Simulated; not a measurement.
# KO8AuS2, r2SCAN: a self-consistent calculation at fixed positions

Program: an electronic-structure code (development build), plane waves with its own PAW datasets. The cell is a known structure type with other elements put in, at an estimated volume, with no exact symmetry. It was generated, and needn't be a real material.

## Input

Lengths are in Å, energies in eV and positions fractional. Keys for the starting density, mixing and convergence are left out.

```yaml
crystal:
  lattice:
    - [0.03517828, 5.18675156, 0.08052479]
    - [5.12917319, -2.55707463, -0.11264737]
    - [3.23115985, -0.07981344, -6.52677817]
  atoms:
    - { symbol: K, position: [0.513026, 0.992457, 0.500891] }
    - { symbol: O, position: [0.675226, 0.359511, 0.073688] }
    - { symbol: O, position: [0.327796, 0.641742, 0.924398] }
    - { symbol: Au, position: [0.002381, 0.994628, 0.01308] }
    - { symbol: O, position: [0.368323, 0.237803, 0.785059] }
    - { symbol: O, position: [0.133608, 0.758352, 0.202862] }
    - { symbol: O, position: [0.625412, 0.757799, 0.213254] }
    - { symbol: O, position: [0.851342, 0.230757, 0.799102] }
    - { symbol: S, position: [0.702371, 0.427358, 0.835138] }
    - { symbol: S, position: [0.299398, 0.60351, 0.159309] }
    - { symbol: O, position: [0.865919, 0.718539, 0.672063] }
    - { symbol: O, position: [0.169221, 0.291589, 0.33624] }
kpoints:
  mp_grid: { grid: [4, 4, 3], shift: [0.0, 0.5, 0.0] }
magnetization:
  spin_polarized: false
scf:
  occupations: { method: fermi_dirac }
  lower_state_search: "off"
hamiltonian:
  pseudopotentials: { kind: paw }
  xc: r2scan
basis:
  ecutwfc: 500
```

## Result

- Free energy: -21058.0643 eV per cell, -1754.8387 eV per atom (its zero depends on the PAW datasets)
- Energy extrapolated to zero smearing: -21058.0643 eV per cell
- Valence electrons: 88
- k-points at the start of the run: 24
- Spin: not polarised

Electrons near each atom are the smooth valence density's integral over a sphere (radii in Å: K 1.40, O 0.95, Au 1.40, S 1.32). The spheres may overlap, only waves up to 11 Å⁻¹ are summed, and the values aren't ionic charges.

| Atom | Electrons |
|---|---|
| K 1 | 7.80 |
| O 2 | 5.71 |
| O 3 | 5.68 |
| Au 4 | 18.30 |
| O 5 | 5.67 |
| O 6 | 5.91 |
| O 7 | 5.77 |
| O 8 | 5.71 |
| S 9 | 8.01 |
| S 10 | 7.96 |
| O 11 | 5.93 |
| O 12 | 5.79 |

Long-wave Fourier components of the smooth valence density, as its integral over the cell times exp(-iG·r), in electrons:

| h k l | d, Å | Re | Im |
|---|---|---|---|
| 0 0 1 | 6.478 | 24.4 | -1.02 |
| 0 1 1 | 4.955 | 11.7 | -0.06 |
| 0 1 0 | 4.579 | 7.68 | 1.46 |
| 1 0 0 | 4.564 | 6.62 | -0.13 |
| 1 -1 0 | 4.461 | 8.81 | -0.54 |
| 1 -1 -1 | 4.196 | 3.45 | -0.12 |
| 1 0 1 | 4.141 | 3.61 | -0.66 |
| 0 1 2 | 3.504 | 31.0 | -2.40 |
| 1 0 -1 | 3.423 | 18.7 | 0.48 |
| 1 -1 1 | 3.309 | 17.0 | -2.38 |
| 0 0 2 | 3.239 | 0.08 | -1.80 |
| 0 1 -1 | 3.127 | -7.70 | 1.14 |
| 1 -1 -2 | 3.001 | 10.9 | 1.87 |
| 1 0 2 | 2.932 | 10.4 | -2.27 |

This state isn't known to be the ground state.
